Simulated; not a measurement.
# SnTiNi, r2SCAN0: a self-consistent calculation at fixed positions

Program: an electronic-structure code (development build), plane waves with its own PAW datasets. The cell is a known structure type with other elements put in, then strained and with its atoms displaced. It was generated, and needn't be a real material.

## Input

Lengths are in Å, energies in eV and positions fractional. Keys for the starting density, mixing and convergence are left out.

```yaml
crystal:
  lattice:
    - [-0.016576, 2.930218, 2.907739]
    - [2.913797, -0.001107, 2.892271]
    - [2.917922, 2.918875, -0.005233]
  atoms:
    - { symbol: Sn, position: [0.475152, 0.479475, 0.510039] }
    - { symbol: Ti, position: [0.004878, 0.976902, 0.017886], spin: 1.0 }
    - { symbol: Ni, position: [0.250141, 0.244727, 0.250809], spin: 2.0 }
kpoints:
  mp_grid: { grid: [3, 3, 3], shift: [0, 0, 0] }
magnetization:
  spin_polarized: true
scf:
  occupations: { method: fermi_dirac }
hamiltonian:
  pseudopotentials: { kind: paw }
  xc: r2scan0
basis:
  ecutwfc: 500
```

## Result

The hybrid ran on the mesh above. Its free energy and density were then corrected to a 5×5×5 mesh, by adding the change that an r2SCAN run showed between the two meshes.

- Free energy: -14385.3280 eV per cell, -4795.1093 eV per atom (its zero depends on the PAW datasets)
- Valence electrons: 44
- k-points at the start of the run: 14
- Spin: collinear, with every site's spin moment under 0.01 μB

Electrons near each atom are the smooth valence density's integral over a sphere (radii in Å: Sn 1.40, Ti 1.40, Ni 1.38). The spheres may overlap, only waves up to 11 Å⁻¹ are summed, and the values aren't ionic charges.

| Atom | Electrons |
|---|---|
| Sn 1 | 12.68 |
| Ti 2 | 10.89 |
| Ni 3 | 18.30 |

Long-wave Fourier components of the smooth valence density, as the integral over the cell of the density times exp(-iG·r), in electrons:

| h k l | d, Å | Re | Im |
|---|---|---|---|
| 1 0 0 | 3.385 | -1.06 | -16.1 |
| 0 0 1 | 3.368 | -1.25 | -14.8 |
| 0 1 0 | 3.361 | -0.69 | -14.5 |
| 1 1 1 | 3.360 | -1.32 | 12.5 |
| 1 0 1 | 2.925 | 1.37 | -0.19 |
| 0 1 1 | 2.924 | 1.47 | 0.38 |
| 1 1 0 | 2.903 | 1.07 | 2.60 |
| 1 -1 0 | 2.072 | 21.1 | -1.08 |
| 1 0 -1 | 2.067 | 21.0 | 1.63 |
| 2 1 1 | 2.064 | 20.7 | 2.14 |
| 1 1 2 | 2.064 | 21.0 | 0.55 |
| 0 1 -1 | 2.057 | 20.7 | 2.69 |
| 1 2 1 | 2.053 | 20.5 | 3.21 |
| 1 -1 -1 | 1.768 | -0.06 | 8.60 |

This state isn't known to be the ground state.
